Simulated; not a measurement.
# Ba4Sb2, PBE: a self-consistent calculation at fixed positions

Program: an electronic-structure code (development build), plane waves with its own PAW datasets. The cell is a known structure type with other elements put in, then strained and with its atoms displaced. It was generated, and needn't be a real material.

## Input

Lengths are in Å, energies in eV and positions fractional. Keys for the starting density, mixing and convergence are left out.

```yaml
crystal:
  lattice:
    - [-0.023796, 5.401169, 0.078259]
    - [5.354207, -0.023796, -0.207399]
    - [3.016126, 2.556271, -8.868776]
  atoms:
    - { symbol: Ba, position: [0.538659, 0.935063, 0.998861] }
    - { symbol: Ba, position: [0.045376, 0.561332, 0.995474] }
    - { symbol: Ba, position: [0.296206, 0.308374, 0.352105] }
    - { symbol: Ba, position: [0.689541, 0.628718, 0.679354] }
    - { symbol: Sb, position: [0.159733, 0.133863, 0.745558] }
    - { symbol: Sb, position: [0.774396, 0.803844, 0.281192] }
kpoints:
  mp_grid: { grid: [4, 4, 2], shift: [0.0, 0.5, 0.0] }
magnetization:
  spin_polarized: false
scf:
  occupations: { method: fermi_dirac }
  lower_state_search: "off"
hamiltonian:
  pseudopotentials: { kind: paw }
  xc: pbe
basis:
  ecutwfc: 420
```

## Result

- Free energy: -36771.1227 eV per cell, -6128.5205 eV per atom (its zero depends on the PAW datasets)
- Energy extrapolated to zero smearing: -36771.0608 eV per cell
- Valence electrons: 70
- k-points at the start of the run: 16
- Spin: not polarised

Electrons near each atom are the smooth valence density's integral over a sphere (radii in Å: Ba 1.40, Sb 1.40). The spheres may overlap, only waves up to 11 Å⁻¹ are summed, and the values aren't ionic charges.

| Atom | Electrons |
|---|---|
| Ba 1 | 7.47 |
| Ba 2 | 7.47 |
| Ba 3 | 7.35 |
| Ba 4 | 7.35 |
| Sb 5 | 13.20 |
| Sb 6 | 13.16 |

Long-wave Fourier components of the smooth valence density, as the integral over the cell of the density times exp(-iG·r), in electrons:

| h k l | d, Å | Re | Im |
|---|---|---|---|
| 0 0 1 | 8.781 | 5.32 | 1.41 |
| 0 1 1 | 5.226 | 13.8 | 6.67 |
| 1 0 0 | 5.204 | 4.10 | 1.40 |
| 1 0 1 | 5.119 | 13.6 | 3.08 |
| 0 1 0 | 5.003 | 5.38 | 6.08 |
| 0 0 2 | 4.391 | -15.9 | 5.24 |
| 0 1 2 | 4.109 | -5.11 | 3.52 |
| 1 0 -1 | 4.028 | -10.7 | -5.00 |
| 1 0 2 | 3.913 | -2.23 | -1.94 |
| 1 -1 0 | 3.811 | 21.8 | 1.19 |
| 0 1 -1 | 3.800 | -9.43 | 1.30 |
| 1 1 1 | 3.784 | 18.0 | 9.08 |
| 1 -1 -1 | 3.598 | -20.1 | 2.17 |
| 1 1 2 | 3.520 | -2.78 | 3.66 |

This state isn't known to be the ground state.
